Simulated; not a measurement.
# SeRb2Cl6, r2SCAN: a self-consistent calculation at fixed positions

Program: an electronic-structure code (development build), plane waves with its own PAW datasets. The cell is strained, with displaced atoms. It was generated, and needn't be a real material.

## Input

Lengths are in Å, energies in eV and positions fractional. Keys for the starting density, mixing and convergence are left out.

```yaml
crystal:
  lattice:
    - [-0.039423, 5.055345, 5.115595]
    - [4.969313, 0.118494, 4.957677]
    - [5.033527, 4.961641, 0.05428]
  atoms:
    - { symbol: Se, position: [0.002533, 0.990603, 0.004913] }
    - { symbol: Rb, position: [0.243932, 0.25008, 0.245821] }
    - { symbol: Rb, position: [0.753971, 0.741607, 0.74234] }
    - { symbol: Cl, position: [0.767854, 0.239039, 0.232341] }
    - { symbol: Cl, position: [0.244299, 0.750703, 0.250926] }
    - { symbol: Cl, position: [0.237454, 0.761452, 0.760895] }
    - { symbol: Cl, position: [0.761805, 0.233006, 0.773907] }
    - { symbol: Cl, position: [0.250255, 0.240993, 0.7563] }
    - { symbol: Cl, position: [0.756485, 0.761186, 0.242129] }
kpoints:
  mp_grid: { grid: [3, 3, 3], shift: [0.0, 0.5, 0.0] }
magnetization:
  spin_polarized: false
scf:
  occupations: { method: gaussian, width: 0.2122 }
  lower_state_search: "off"
hamiltonian:
  pseudopotentials: { kind: paw }
  xc: r2scan
basis:
  ecutwfc: 500
```

## Result

- Free energy: -18547.0474 eV per cell, -2060.7830 eV per atom (its zero depends on the PAW datasets)
- Energy extrapolated to zero smearing: -18547.0474 eV per cell
- Valence electrons: 76
- k-points at the start of the run: 14
- Spin: not polarised

Electrons near each atom are the smooth valence density's integral over a sphere (radii in Å: Se 1.40, Rb 1.40, Cl 1.28). The spheres may overlap, only waves up to 11 Å⁻¹ are summed, and the values aren't ionic charges.

| Atom | Electrons |
|---|---|
| Se 1 | 14.88 |
| Rb 2 | 7.45 |
| Rb 3 | 7.45 |
| Cl 4 | 6.21 |
| Cl 5 | 6.20 |
| Cl 6 | 6.21 |
| Cl 7 | 6.22 |
| Cl 8 | 6.18 |
| Cl 9 | 6.19 |

Long-wave Fourier components of the smooth valence density, as the integral over the cell of the density times exp(-iG·r), in electrons:

| h k l | d, Å | Re | Im |
|---|---|---|---|
| 1 0 0 | 5.877 | 16.4 | -0.31 |
| 1 1 1 | 5.816 | 16.0 | 0.05 |
| 0 0 1 | 5.730 | 16.1 | -0.47 |
| 0 1 0 | 5.634 | 15.6 | 0.80 |
| 0 1 1 | 5.020 | 11.5 | -0.98 |
| 1 1 0 | 5.005 | 11.4 | 0.61 |
| 1 0 1 | 4.946 | 11.5 | -0.26 |
| 2 1 1 | 3.596 | 13.1 | 1.57 |
| 1 0 -1 | 3.582 | 13.2 | 0.92 |
| 1 1 2 | 3.533 | 13.2 | 1.54 |
| 1 -1 0 | 3.513 | 13.1 | -0.47 |
| 1 2 1 | 3.508 | 12.9 | 2.06 |
| 0 1 -1 | 3.445 | 12.9 | -0.23 |
| 2 1 0 | 3.068 | 11.0 | 0.28 |

This state isn't known to be the ground state.
